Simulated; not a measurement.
# LaCsSc2O7, RPBE: a self-consistent calculation at fixed positions

Program: an electronic-structure code (development build), plane waves with its own PAW datasets. The cell is a slab in vacuum. It was generated, and needn't be a real material.

## Input

Lengths are in Å, energies in eV and positions fractional. Keys for the starting density, mixing and convergence are left out.

```yaml
crystal:
  lattice:
    - [3.884537, 0.0, 0.0]
    - [-0.166511, -3.848073, 0.0]
    - [0.0, 0.0, 23.667548]
  atoms:
    - { symbol: La, position: [0.006168, 0.001184, 0.038659] }
    - { symbol: Cs, position: [0.984149, 0.021154, 0.28294] }
    - { symbol: Sc, position: [0.485669, 0.519985, 0.13661] }
    - { symbol: Sc, position: [0.462031, 0.531039, 0.427339] }
    - { symbol: O, position: [0.494185, 0.005061, 0.117558] }
    - { symbol: O, position: [0.994884, 0.502037, 0.118065] }
    - { symbol: O, position: [0.465281, 0.035276, 0.447641] }
    - { symbol: O, position: [0.964923, 0.526881, 0.443172] }
    - { symbol: O, position: [0.479187, 0.511733, 0.212278] }
    - { symbol: O, position: [0.477372, 0.515563, 0.350548] }
    - { symbol: O, position: [0.492786, 0.507477, 0.03988] }
kpoints:
  mp_grid: { grid: [5, 5, 1], shift: [0.5, 0.5, 0.0] }
magnetization:
  spin_polarized: false
scf:
  occupations: { method: fermi_dirac }
  lower_state_search: "off"
hamiltonian:
  pseudopotentials: { kind: paw }
  xc: rpbe
basis:
  ecutwfc: 420
```

## Result

- Free energy: -20207.3938 eV per cell, -1837.0358 eV per atom (its zero depends on the PAW datasets)
- Energy extrapolated to zero smearing: -20207.1097 eV per cell
- Valence electrons: 84
- k-points at the start of the run: 13
- Spin: not polarised

Electrons near each atom are the smooth valence density's integral over a sphere (radii in Å: La 1.40, Cs 1.40, Sc 1.40, O 0.95). The spheres may overlap, only waves up to 11 Å⁻¹ are summed, and the values aren't ionic charges.

| Atom | Electrons |
|---|---|
| La 1 | 8.08 |
| Cs 2 | 6.71 |
| Sc 3 | 11.03 |
| Sc 4 | 10.85 |
| O 5 | 5.66 |
| O 6 | 5.65 |
| O 7 | 5.50 |
| O 8 | 5.50 |
| O 9 | 5.55 |
| O 10 | 5.53 |
| O 11 | 5.55 |

Long-wave Fourier components of the smooth valence density, as its integral over the cell times exp(-iG·r), in electrons:

| h k l | d, Å | Re | Im |
|---|---|---|---|
| 0 0 1 | 23.668 | 7.15 | -48.5 |
| 0 0 2 | 11.834 | 14.6 | -7.86 |
| 0 0 3 | 7.889 | -6.26 | -35.8 |
| 0 0 4 | 5.917 | -9.31 | 5.37 |
| 0 0 5 | 4.734 | -1.19 | -14.8 |
| 0 0 6 | 3.945 | -8.44 | 13.9 |
| 1 0 0 | 3.881 | -20.2 | -3.89 |
| 0 1 0 | 3.848 | -20.3 | 2.53 |
| 1 0 1 | 3.830 | 0.67 | 14.2 |
| 1 0 -1 | 3.830 | 5.05 | -12.5 |
| 0 1 1 | 3.798 | 4.35 | 13.3 |
| 0 1 -1 | 3.798 | 1.42 | -14.1 |
| 1 0 2 | 3.688 | -0.55 | -0.05 |
| 1 0 -2 | 3.688 | -1.82 | -1.89 |

This state isn't known to be the ground state.
